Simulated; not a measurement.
# O10V4Li2, r2SCAN: a self-consistent calculation at fixed positions

Program: an electronic-structure code (development build), plane waves with its own PAW datasets. The cell is a slab in vacuum. It was generated, and needn't be a real material.

## Input

Lengths are in Å, energies in eV and positions fractional. Keys for the starting density, mixing and convergence are left out.

```yaml
crystal:
  lattice:
    - [3.613118, 0.0, 0.0]
    - [-1.777019, 12.24577, 0.0]
    - [0.0, 0.0, 20.533487]
  atoms:
    - { symbol: O, position: [0.207657, 0.821275, 0.079546] }
    - { symbol: O, position: [0.350303, 0.012536, 0.175601] }
    - { symbol: O, position: [0.9665, 0.384494, 0.010264] }
    - { symbol: O, position: [0.111853, 0.62166, 0.019971] }
    - { symbol: V, position: [0.565896, 0.482763, 0.165593], spin: 2.0 }
    - { symbol: V, position: [0.952773, 0.337529, 0.092272], spin: 2.0 }
    - { symbol: V, position: [0.821627, 0.094289, 0.02217], spin: 2.0 }
    - { symbol: V, position: [0.195824, 0.899709, 0.014289], spin: 2.0 }
    - { symbol: O, position: [0.225455, 0.781732, 0.217801] }
    - { symbol: O, position: [0.336455, 0.036064, 0.036489] }
    - { symbol: O, position: [0.44543, 0.348976, 0.121253] }
    - { symbol: O, position: [0.020597, 0.48435, 0.139141] }
    - { symbol: Li, position: [0.329422, 0.147493, 0.132861] }
    - { symbol: Li, position: [0.109212, 0.662275, 0.119872] }
    - { symbol: O, position: [0.61362, 0.651797, 0.168074] }
    - { symbol: O, position: [0.88493, 0.191545, 0.081262] }
kpoints:
  mp_grid: { grid: [5, 2, 1], shift: [0.5, 0.0, 0.0] }
magnetization:
  spin_polarized: true
scf:
  occupations: { method: fermi_dirac }
hamiltonian:
  pseudopotentials: { kind: paw }
  xc: r2scan
basis:
  ecutwfc: 500
```

## Result

- Free energy: -17752.9200 eV per cell, -1109.5575 eV per atom (its zero depends on the PAW datasets)
- Energy extrapolated to zero smearing: -17752.8134 eV per cell
- Valence electrons: 118
- k-points at the start of the run: 6
- Spin: collinear
- Total spin moment of the cell: about 0.5 μB

Electrons near each atom are the smooth valence density's integral over a sphere (radii in Å: O 0.95, V 1.40, Li 1.40). The spheres may overlap, only waves up to 11 Å⁻¹ are summed, and the values aren't ionic charges. The spin moments are the program's own, from other spheres that don't overlap.

| Atom | Electrons | Spin moment, μB |
|---|---|---|
| O 1 | 5.62 | -0.17 |
| O 2 | 5.24 | -1.17 |
| O 3 | 5.48 | -0.21 |
| O 4 | 5.17 | -1.42 |
| V 5 | 12.95 | 1.17 |
| V 6 | 13.57 | 0.70 |
| V 7 | 13.05 | 1.44 |
| V 8 | 13.22 | 0.65 |
| O 9 | 5.05 | -1.83 |
| O 10 | 5.85 | -0.06 |
| O 11 | 5.84 | -0.01 |
| O 12 | 5.82 | -0.06 |
| Li 13 | 3.08 | 0.00 |
| Li 14 | 3.11 | 0.00 |
| O 15 | 5.45 | -0.54 |
| O 16 | 5.89 | -0.05 |

Long-wave Fourier components of the smooth valence density, as its integral over the cell times exp(-iG·r), in electrons:

| h k l | d, Å | Re | Im |
|---|---|---|---|
| 0 0 1 | 20.534 | 89.9 | -58.6 |
| 0 1 0 | 12.246 | -2.26 | -7.80 |
| 0 1 1 | 10.517 | 2.87 | 1.40 |
| 0 1 -1 | 10.517 | 5.83 | -22.6 |
| 0 0 2 | 10.267 | 33.2 | -71.7 |
| 0 1 2 | 7.867 | 8.61 | 1.84 |
| 0 1 -2 | 7.867 | 29.2 | -24.5 |
| 0 0 3 | 6.845 | -2.77 | -42.7 |
| 0 2 0 | 6.123 | 12.5 | 8.67 |
| 0 1 3 | 5.975 | 11.3 | 0.07 |
| 0 1 -3 | 5.975 | 47.9 | -2.31 |
| 0 2 1 | 5.868 | 13.9 | 1.81 |
| 0 2 -1 | 5.868 | 5.29 | 12.0 |
| 0 2 2 | 5.259 | 8.93 | -1.93 |

This state isn't known to be the ground state.
